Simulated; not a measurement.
# GdS2Rb, a composed functional: a self-consistent calculation at fixed positions

Program: an electronic-structure code (development build), plane waves with its own PAW datasets. The cell matches entry 4030796 of the Crystallography Open Database, at 1.012 times its volume per atom.

## Input

Lengths are in Å, energies in eV and positions fractional. Keys for the starting density, mixing and convergence are left out.

```yaml
crystal:
  lattice:
    - [2.063492, 3.574068, 0.0]
    - [-2.063492, 3.574068, 0.0]
    - [-2.063492, 1.191353, 7.664873]
  atoms:
    - { symbol: Gd, position: [0.5, 0.0, 0.5] }
    - { symbol: S, position: [0.232, 0.536, 0.696] }
    - { symbol: S, position: [0.768, 0.464, 0.304] }
    - { symbol: Rb, position: [0.0, 0.0, 0.0] }
kpoints:
  mp_grid: { grid: [5, 5, 3], shift: [0.0, 0.0, 0.5] }
magnetization:
  spin_polarized: false
scf:
  occupations: { method: methfessel_paxton, width: 0.0204 }
  lower_state_search: "off"
hamiltonian:
  pseudopotentials: { kind: paw }
  xc: { exchange: pbe, correlation: pbe }
basis:
  ecutwfc: 420
```

## Result

- Free energy: -14403.2581 eV per cell, -3600.8145 eV per atom (its zero depends on the PAW datasets)
- Energy extrapolated to zero smearing: -14403.2580 eV per cell
- Valence electrons: 39
- k-points at the start of the run: 24
- Spin: not polarised

Electrons near each atom are the smooth valence density's integral over a sphere (radii in Å: Gd 1.40, S 1.32, Rb 1.40). The spheres may overlap, only waves up to 11 Å⁻¹ are summed, and the values aren't ionic charges.

| Atom | Electrons |
|---|---|
| Gd 1 | 15.77 |
| S 2 | 5.34 |
| S 3 | 5.34 |
| Rb 4 | 7.48 |

Long-wave Fourier components of the smooth valence density, as its integral over the cell times exp(-iG·r), in electrons:

| h k l | d, Å | Re | Im |
|---|---|---|---|
| 0 0 1 | 7.665 | -12.1 | 0.00 |
| 0 0 2 | 3.832 | 12.0 | 0.00 |
| 1 0 0 | 3.532 | -6.02 | 0.00 |
| 0 1 1 | 3.532 | -6.02 | 0.00 |
| 1 1 0 | 3.532 | -6.02 | 0.00 |
| 1 0 -1 | 3.413 | 10.0 | 0.00 |
| 0 1 0 | 3.413 | 10.0 | 0.00 |
| 1 1 1 | 3.413 | 10.0 | 0.00 |
| 0 1 2 | 3.035 | 19.8 | 0.00 |
| 1 0 1 | 3.035 | 19.8 | 0.00 |
| 1 1 -1 | 3.035 | 19.8 | 0.00 |
| 0 1 -1 | 2.822 | -3.57 | 0.00 |
| 1 0 -2 | 2.822 | -3.57 | 0.00 |
| 1 1 2 | 2.822 | -3.57 | 0.00 |

A later search on this cell and these settings reached a state 5.4 meV per atom lower, so the state above isn't the ground state.
